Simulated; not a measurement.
# As2C6N6, a composed functional: a self-consistent calculation at fixed positions

Program: an electronic-structure code (development build), plane waves with its own PAW datasets. The cell is strained, with displaced atoms. It was generated, and needn't be a real material.

## Input

Lengths are in Å, energies in eV and positions fractional. Keys for the starting density, mixing and convergence are left out.

```yaml
crystal:
  lattice:
    - [4.509046, 3.415163, 0.123731]
    - [4.619514, -3.562294, -0.068108]
    - [1.668026, -0.271016, -8.794801]
  atoms:
    - { symbol: As, position: [0.286837, 0.290669, 0.747033] }
    - { symbol: As, position: [0.705448, 0.700668, 0.260347] }
    - { symbol: C, position: [0.437136, 0.015058, 0.648808] }
    - { symbol: C, position: [0.964099, 0.546908, 0.374327] }
    - { symbol: "N", position: [0.3827, 0.015229, 0.052387] }
    - { symbol: "N", position: [0.010832, 0.624342, 0.937312] }
    - { symbol: C, position: [0.997816, 0.239507, 0.749875] }
    - { symbol: C, position: [0.759369, 0.021117, 0.261805] }
    - { symbol: "N", position: [0.790357, 0.218915, 0.751444] }
    - { symbol: "N", position: [0.777079, 0.215304, 0.242635] }
    - { symbol: "N", position: [0.510701, 0.861086, 0.555329] }
    - { symbol: "N", position: [0.137376, 0.500035, 0.44741] }
    - { symbol: C, position: [0.3363, 0.085492, 0.929151] }
    - { symbol: C, position: [0.938908, 0.635723, 0.080716] }
kpoints:
  mp_grid: { grid: [4, 3, 2], shift: [0.5, 0.0, 0.0] }
magnetization:
  spin_polarized: false
scf:
  occupations: { method: fermi_dirac }
  lower_state_search: "off"
hamiltonian:
  pseudopotentials: { kind: paw }
  xc:
    exchange: { pbe: { weight: 1.0, kappa: 0.611, mu: 0.2525 } }
    correlation: pbe
basis:
  ecutwfc: 420
```

## Result

- Free energy: -13542.0570 eV per cell, -967.2898 eV per atom (its zero depends on the PAW datasets)
- Energy extrapolated to zero smearing: -13542.0570 eV per cell
- Valence electrons: 84
- k-points at the start of the run: 12
- Spin: not polarised

Electrons near each atom are the smooth valence density's integral over a sphere (radii in Å: As 1.40, C 1.06, N 1.02). The spheres may overlap, only waves up to 11 Å⁻¹ are summed, and the values aren't ionic charges.

| Atom | Electrons |
|---|---|
| As 1 | 14.88 |
| As 2 | 14.45 |
| C 3 | 4.20 |
| C 4 | 4.70 |
| N 5 | 5.29 |
| N 6 | 4.86 |
| C 7 | 4.70 |
| C 8 | 4.71 |
| N 9 | 5.10 |
| N 10 | 5.28 |
| N 11 | 4.90 |
| N 12 | 5.17 |
| C 13 | 4.84 |
| C 14 | 4.09 |

Long-wave Fourier components of the smooth valence density, as its integral over the cell times exp(-iG·r), in electrons:

| h k l | d, Å | Re | Im |
|---|---|---|---|
| 0 0 1 | 8.795 | 0.51 | 0.56 |
| 0 1 0 | 5.561 | -1.37 | -5.10 |
| 1 0 0 | 5.448 | -0.08 | 3.30 |
| 0 1 1 | 5.069 | 30.9 | 2.96 |
| 1 0 1 | 4.773 | 31.3 | -4.27 |
| 1 0 -1 | 4.501 | -24.3 | 0.48 |
| 1 1 0 | 4.489 | -34.4 | -1.10 |
| 0 1 -1 | 4.402 | -22.1 | -5.29 |
| 0 0 2 | 4.397 | -22.9 | 1.42 |
| 1 1 1 | 4.324 | -4.13 | -0.39 |
| 0 1 2 | 3.744 | 1.07 | 4.94 |
| 1 1 -1 | 3.736 | 3.54 | 1.62 |
| 1 0 2 | 3.537 | 1.48 | -4.85 |
| 1 -1 0 | 3.483 | -0.34 | 1.25 |

This state isn't known to be the ground state.
